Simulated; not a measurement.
# TlIYb2, r2SCAN: a self-consistent calculation at fixed positions

Program: an electronic-structure code (development build), plane waves with its own PAW datasets. The cell is a known structure type with other elements put in, then strained and with its atoms displaced. It was generated, and needn't be a real material.

## Input

Lengths are in Å, energies in eV and positions fractional. Keys for the starting density, mixing and convergence are left out.

```yaml
crystal:
  lattice:
    - [2.230419, 3.818192, -0.041262]
    - [-2.165536, 3.780732, -0.021303]
    - [-2.220891, 1.186715, 7.207548]
  atoms:
    - { symbol: Tl, position: [0.526979, 0.995845, 0.497449] }
    - { symbol: I, position: [0.085547, 0.950216, 0.017372] }
    - { symbol: Yb, position: [0.198119, 0.516379, 0.685949] }
    - { symbol: Yb, position: [0.848821, 0.3945, 0.298066] }
kpoints:
  mp_grid: { grid: [5, 5, 3], shift: [0.5, 0.5, 0.0] }
magnetization:
  spin_polarized: false
scf:
  occupations: { method: fermi_dirac }
  lower_state_search: standard
hamiltonian:
  pseudopotentials: { kind: paw }
  xc: r2scan
basis:
  ecutwfc: 500
```

## Result

- Free energy: -46600.4316 eV per cell, -11650.1079 eV per atom (its zero depends on the PAW datasets)
- Energy extrapolated to zero smearing: -46600.3342 eV per cell
- Valence electrons: 78
- k-points at the start of the run: 38
- Spin: not polarised

Electrons near each atom are the smooth valence density's integral over a sphere (radii in Å: Tl 1.40, I 1.40, Yb 1.40). The spheres may overlap, only waves up to 11 Å⁻¹ are summed, and the values aren't ionic charges.

| Atom | Electrons |
|---|---|
| Tl 1 | 11.73 |
| I 2 | 15.16 |
| Yb 3 | 22.11 |
| Yb 4 | 22.10 |

Long-wave Fourier components of the smooth valence density, as its integral over the cell times exp(-iG·r), in electrons:

| h k l | d, Å | Re | Im |
|---|---|---|---|
| 0 0 1 | 7.207 | -11.7 | -2.63 |
| 1 0 0 | 3.764 | 18.5 | -7.13 |
| 1 1 0 | 3.752 | -0.14 | -1.89 |
| 0 1 1 | 3.720 | 2.08 | 1.73 |
| 1 0 -1 | 3.631 | -16.5 | 0.67 |
| 0 0 2 | 3.603 | -7.73 | -5.05 |
| 0 1 0 | 3.566 | -12.8 | -5.46 |
| 1 1 1 | 3.565 | -12.8 | -10.8 |
| 1 1 -1 | 3.132 | 50.0 | 0.29 |
| 1 0 1 | 3.103 | 38.0 | -9.56 |
| 0 1 2 | 3.095 | 46.9 | 13.2 |
| 1 0 -2 | 2.892 | 10.1 | -3.61 |
| 0 1 -1 | 2.845 | 23.2 | 8.76 |
| 1 1 2 | 2.831 | 24.4 | 1.80 |

This state isn't known to be the ground state.
